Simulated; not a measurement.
# I2O4Sr2Bi2, a composed functional: a self-consistent calculation at fixed positions

Program: an electronic-structure code (development build), plane waves with its own PAW datasets. The cell matches entry 1533335 of the Crystallography Open Database, at 0.986 times its volume per atom.

## Input

Lengths are in Å, energies in eV and positions fractional. Keys for the starting density, mixing and convergence are left out.

```yaml
crystal:
  lattice:
    - [5.843824, 0.0, 0.0]
    - [2.921912, -6.734384, 0.0]
    - [0.0, 0.0, -5.708483]
  atoms:
    - { symbol: I, position: [0.7445, 0.511, 0.75] }
    - { symbol: I, position: [0.2555, 0.489, 0.25] }
    - { symbol: O, position: [0.247, 0.0, 0.0] }
    - { symbol: O, position: [0.753, 0.0, 0.5] }
    - { symbol: O, position: [0.753, 0.0, 0.0] }
    - { symbol: O, position: [0.247, 0.0, 0.5] }
    - { symbol: Sr, position: [0.405, 0.19, 0.75] }
    - { symbol: Sr, position: [0.595, 0.81, 0.25] }
    - { symbol: Bi, position: [0.0739, 0.8522, 0.75] }
    - { symbol: Bi, position: [0.9261, 0.1478, 0.25] }
kpoints:
  mp_grid: { grid: [2, 2, 2], shift: [0, 0, 0] }
magnetization:
  spin_polarized: false
scf:
  occupations: { method: fermi_dirac }
hamiltonian:
  pseudopotentials: { kind: paw }
  xc: { preset: r2scan0, exx: 0.363 }
basis:
  ecutwfc: 500
```

## Result

The hybrid ran on the mesh above. Its free energy and density were then corrected to a 4×3×3 mesh, by adding the change that an r2SCAN run showed between the two meshes.

- Free energy: -49261.7491 eV per cell, -4926.1749 eV per atom (its zero depends on the PAW datasets)
- Valence electrons: 108
- k-points at the start of the run: 6
- Spin: not polarised

Electrons near each atom are the smooth valence density's integral over a sphere (radii in Å: I 1.40, O 0.95, Sr 1.40, Bi 1.40). The spheres may overlap, only waves up to 11 Å⁻¹ are summed, and the values aren't ionic charges.

| Atom | Electrons |
|---|---|
| I 1 | 15.18 |
| I 2 | 15.18 |
| O 3 | 5.73 |
| O 4 | 5.73 |
| O 5 | 5.73 |
| O 6 | 5.73 |
| Sr 7 | 8.10 |
| Sr 8 | 8.10 |
| Bi 9 | 12.64 |
| Bi 10 | 12.64 |

Long-wave Fourier components of the smooth valence density, as its integral over the cell times exp(-iG·r), in electrons:

| h k l | d, Å | Re | Im |
|---|---|---|---|
| 0 1 0 | 6.734 | 14.2 | 0.00 |
| 1 0 0 | 5.361 | 8.03 | 0.00 |
| 1 1 0 | 5.361 | 8.03 | 0.00 |
| 0 1 1 | 4.354 | -6.53 | 0.00 |
| 0 1 -1 | 4.354 | 6.53 | 0.00 |
| 1 0 1 | 3.908 | -9.02 | 0.00 |
| 1 0 -1 | 3.908 | 9.02 | 0.00 |
| 1 1 1 | 3.908 | 9.02 | 0.00 |
| 1 1 -1 | 3.908 | -9.02 | 0.00 |
| 1 2 0 | 3.560 | 8.17 | 0.00 |
| 1 -1 0 | 3.560 | 8.17 | 0.00 |
| 0 2 0 | 3.367 | 28.9 | 0.00 |
| 1 2 1 | 3.021 | -45.1 | 0.00 |
| 1 2 -1 | 3.021 | 45.1 | 0.00 |

This state isn't known to be the ground state.
